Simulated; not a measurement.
# Lu6Sb2Fe, r2SCAN: a self-consistent calculation at fixed positions

Program: an electronic-structure code (development build), plane waves with its own PAW datasets. The cell is strained, with displaced atoms. It was generated, and needn't be a real material.

## Input

Lengths are in Å, energies in eV and positions fractional. Keys for the starting density, mixing and convergence are left out.

```yaml
crystal:
  lattice:
    - [8.001377, -0.060394, 0.00398]
    - [-4.052991, 6.963169, -0.021441]
    - [0.00205, -0.011569, 4.123295]
  atoms:
    - { symbol: Lu, position: [0.605039, 0.017795, 0.495858] }
    - { symbol: Lu, position: [0.384899, 0.407833, 0.541641] }
    - { symbol: Lu, position: [0.009795, 0.618507, 0.505931] }
    - { symbol: Sb, position: [0.307187, 0.651364, 0.97713] }
    - { symbol: Sb, position: [0.653472, 0.317415, 0.991007] }
    - { symbol: Lu, position: [0.242948, 0.01262, 0.986776] }
    - { symbol: Lu, position: [0.783425, 0.76578, 0.963841] }
    - { symbol: Lu, position: [0.006713, 0.251611, 0.000995] }
    - { symbol: Fe, position: [0.984635, 0.000439, 0.507323] }
kpoints:
  mp_grid: { grid: [3, 3, 5], shift: [0.0, 0.0, 0.0] }
magnetization:
  spin_polarized: false
scf:
  occupations: { method: cold, width: 0.0139 }
  lower_state_search: "off"
hamiltonian:
  pseudopotentials: { kind: paw }
  xc: r2scan
basis:
  ecutwfc: 500
```

## Result

- Free energy: -105950.4299 eV per cell, -11772.2700 eV per atom (its zero depends on the PAW datasets)
- Energy extrapolated to zero smearing: -105950.4297 eV per cell
- Valence electrons: 196
- k-points at the start of the run: 23
- Spin: not polarised

Electrons near each atom are the smooth valence density's integral over a sphere (radii in Å: Lu 1.40, Sb 1.40, Fe 1.40). The spheres may overlap, only waves up to 11 Å⁻¹ are summed, and the values aren't ionic charges.

| Atom | Electrons |
|---|---|
| Lu 1 | 22.76 |
| Lu 2 | 22.80 |
| Lu 3 | 22.81 |
| Sb 4 | 13.34 |
| Sb 5 | 13.32 |
| Lu 6 | 22.91 |
| Lu 7 | 22.94 |
| Lu 8 | 22.94 |
| Fe 9 | 15.67 |

Long-wave Fourier components of the smooth valence density, as its integral over the cell times exp(-iG·r), in electrons:

| h k l | d, Å | Re | Im |
|---|---|---|---|
| 1 -1 0 | 6.975 | 12.3 | -0.49 |
| 0 1 0 | 6.932 | 13.4 | -2.85 |
| 1 0 0 | 6.885 | 19.0 | -4.08 |
| 0 0 1 | 4.123 | 8.88 | 14.3 |
| 1 -2 0 | 4.028 | -14.1 | -2.83 |
| 2 -1 0 | 4.000 | 0.91 | -3.97 |
| 1 1 0 | 3.976 | -8.67 | 19.6 |
| 1 -1 1 | 3.555 | 11.7 | 4.58 |
| 0 1 -1 | 3.553 | 10.7 | -0.23 |
| 1 -1 -1 | 3.544 | 9.05 | -12.5 |
| 1 0 -1 | 3.541 | 9.42 | -0.33 |
| 0 1 1 | 3.535 | 5.24 | -7.34 |
| 1 0 1 | 3.534 | 13.1 | -4.22 |
| 2 -2 0 | 3.488 | 15.2 | 1.55 |

This state isn't known to be the ground state.
